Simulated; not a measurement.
# GdP, PBE +U with spin-orbit coupling: a self-consistent calculation at fixed positions

Program: an electronic-structure code (development build), plane waves with its own PAW datasets. The cell is a known structure type with other elements put in, at an estimated volume. It was generated, and needn't be a real material.

## Input

Lengths are in Å, energies in eV and positions fractional. Keys for the starting density, mixing and convergence are left out.

```yaml
crystal:
  lattice:
    - [0.0, 2.88662444, 2.88662444]
    - [2.88662444, 0.0, 2.88662444]
    - [2.88662444, 2.88662444, 0.0]
  atoms:
    - { symbol: Gd, position: [0.0, 0.0, 0.0] }
    - { symbol: P, position: [0.5, 0.5, 0.5] }
kpoints:
  mp_grid: { grid: [5, 5, 5], shift: [0.0, 0.0, 0.0] }
magnetization:
  noncollinear: true
  spin_orbit: true
scf:
  occupations: { method: fermi_dirac, width: 0.0444 }
hamiltonian:
  pseudopotentials: { kind: paw_fr }
  xc: pbe
  hubbard:
    projectors: all-electron-ortho-atomic
    sites: [{ species: Gd, l: f, u: 5.37, j: 0.69 }]
    double_counting: amf
basis:
  ecutwfc: 420
```

## Result

- Free energy: -10103.8157 eV per cell, -5051.9078 eV per atom (its zero depends on the PAW datasets)
- Energy extrapolated to zero smearing: -10103.7968 eV per cell
- Valence electrons: 23
- k-points at the start of the run: 63 (the crystal's symmetry wasn't imposed)
- Spin: spinor wavefunctions, with every site's spin moment under 0.01 μB

Electrons near each atom are the smooth valence density's integral over a sphere (radii in Å: Gd 1.40, P 1.39). The spheres may overlap, only waves up to 11 Å⁻¹ are summed, and the values aren't ionic charges.

| Atom | Electrons |
|---|---|
| Gd 1 | 15.78 |
| P 2 | 4.56 |

Eigenvalues of the Hubbard occupation matrices (spin and orbital together):

- Gd 1 4f: 0.00 0.00 0.00 0.00 0.01 0.01 0.67 0.67 0.99 0.99 1.00 1.00 1.00 1.00

Long-wave Fourier components of the smooth valence density, as its integral over the cell times exp(-iG·r), in electrons:

| h k l | d, Å | Re | Im |
|---|---|---|---|
| 0 1 0 | 3.333 | 9.12 | 0.00 |
| 1 0 0 | 3.333 | 9.12 | 0.00 |
| 0 0 1 | 3.333 | 9.12 | 0.00 |
| 1 1 1 | 3.333 | 9.12 | 0.00 |
| 0 1 1 | 2.887 | 11.8 | 0.00 |
| 1 0 1 | 2.887 | 11.8 | 0.00 |
| 1 1 0 | 2.887 | 11.8 | 0.00 |
| 1 -1 0 | 2.041 | 7.12 | 0.00 |
| 0 1 -1 | 2.041 | 7.14 | 0.00 |
| 1 0 -1 | 2.041 | 7.14 | 0.00 |
| 1 1 2 | 2.041 | 7.12 | 0.00 |
| 1 2 1 | 2.041 | 7.14 | 0.00 |
| 2 1 1 | 2.041 | 7.14 | 0.00 |
| 1 -1 1 | 1.741 | 5.21 | 0.00 |

A later search on this cell and these settings reached a state 1469 meV per atom lower, so the state above isn't the ground state.
